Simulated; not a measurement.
# Au2Se8Cu2, PBE: a self-consistent calculation at fixed positions

Program: an electronic-structure code (development build), plane waves with its own PAW datasets. The cell is strained, with displaced atoms. It was generated, and needn't be a real material.

## Input

Lengths are in Å, energies in eV and positions fractional. Keys for the starting density, mixing and convergence are left out.

```yaml
crystal:
  lattice:
    - [4.398819, -0.013332, 0.054253]
    - [-0.022994, 7.457689, 0.125672]
    - [-0.377657, 0.137896, 8.15458]
  atoms:
    - { symbol: Au, position: [0.501345, 0.005008, 0.024651] }
    - { symbol: Au, position: [0.488941, 0.500669, 0.996546] }
    - { symbol: Se, position: [0.089641, 0.26081, 0.643339] }
    - { symbol: Se, position: [0.947554, 0.751626, 0.361937] }
    - { symbol: Se, position: [0.426972, 0.001238, 0.690082] }
    - { symbol: Se, position: [0.568873, 0.504593, 0.315577] }
    - { symbol: Se, position: [0.584584, 0.004423, 0.301291] }
    - { symbol: Se, position: [0.430529, 0.498264, 0.691348] }
    - { symbol: Cu, position: [0.990875, 0.26794, 0.345108] }
    - { symbol: Cu, position: [0.011376, 0.740235, 0.644113] }
    - { symbol: Se, position: [0.14835, 0.256543, 0.077645] }
    - { symbol: Se, position: [0.886584, 0.749805, 0.9328] }
kpoints:
  mp_grid: { grid: [4, 3, 3], shift: [0.5, 0.0, 0.5] }
magnetization:
  spin_polarized: false
scf:
  occupations: { method: fermi_dirac }
  lower_state_search: "off"
hamiltonian:
  pseudopotentials: { kind: paw }
  xc: pbe
basis:
  ecutwfc: 420
```

## Result

- Free energy: -83301.8837 eV per cell, -6941.8236 eV per atom (its zero depends on the PAW datasets)
- Energy extrapolated to zero smearing: -83301.8679 eV per cell
- Valence electrons: 204
- k-points at the start of the run: 18
- Spin: not polarised

Electrons near each atom are the smooth valence density's integral over a sphere (radii in Å: Au 1.40, Se 1.40, Cu 1.40). The spheres may overlap, only waves up to 11 Å⁻¹ are summed, and the values aren't ionic charges.

| Atom | Electrons |
|---|---|
| Au 1 | 17.95 |
| Au 2 | 17.90 |
| Se 3 | 14.98 |
| Se 4 | 14.94 |
| Se 5 | 14.88 |
| Se 6 | 14.93 |
| Se 7 | 15.12 |
| Se 8 | 15.05 |
| Cu 9 | 18.53 |
| Cu 10 | 18.53 |
| Se 11 | 15.11 |
| Se 12 | 14.89 |

Long-wave Fourier components of the smooth valence density, as its integral over the cell times exp(-iG·r), in electrons:

| h k l | d, Å | Re | Im |
|---|---|---|---|
| 0 0 1 | 8.155 | -0.12 | -3.65 |
| 0 1 0 | 7.454 | -4.60 | -0.60 |
| 0 1 1 | 5.597 | -15.9 | -4.47 |
| 0 1 -1 | 5.412 | 21.0 | 1.78 |
| 1 0 0 | 4.397 | -2.26 | -5.02 |
| 0 0 2 | 4.078 | -8.60 | -5.55 |
| 1 0 -1 | 3.926 | -52.3 | -1.21 |
| 1 0 1 | 3.817 | -6.75 | -0.20 |
| 1 -1 0 | 3.795 | 23.3 | -1.12 |
| 1 1 0 | 3.779 | -29.3 | 6.60 |
| 0 2 0 | 3.727 | -3.80 | 2.19 |
| 0 1 2 | 3.629 | -14.3 | -1.95 |
| 0 1 -2 | 3.528 | 11.5 | 9.59 |
| 1 -1 -1 | 3.503 | -5.76 | -2.24 |

This state isn't known to be the ground state.
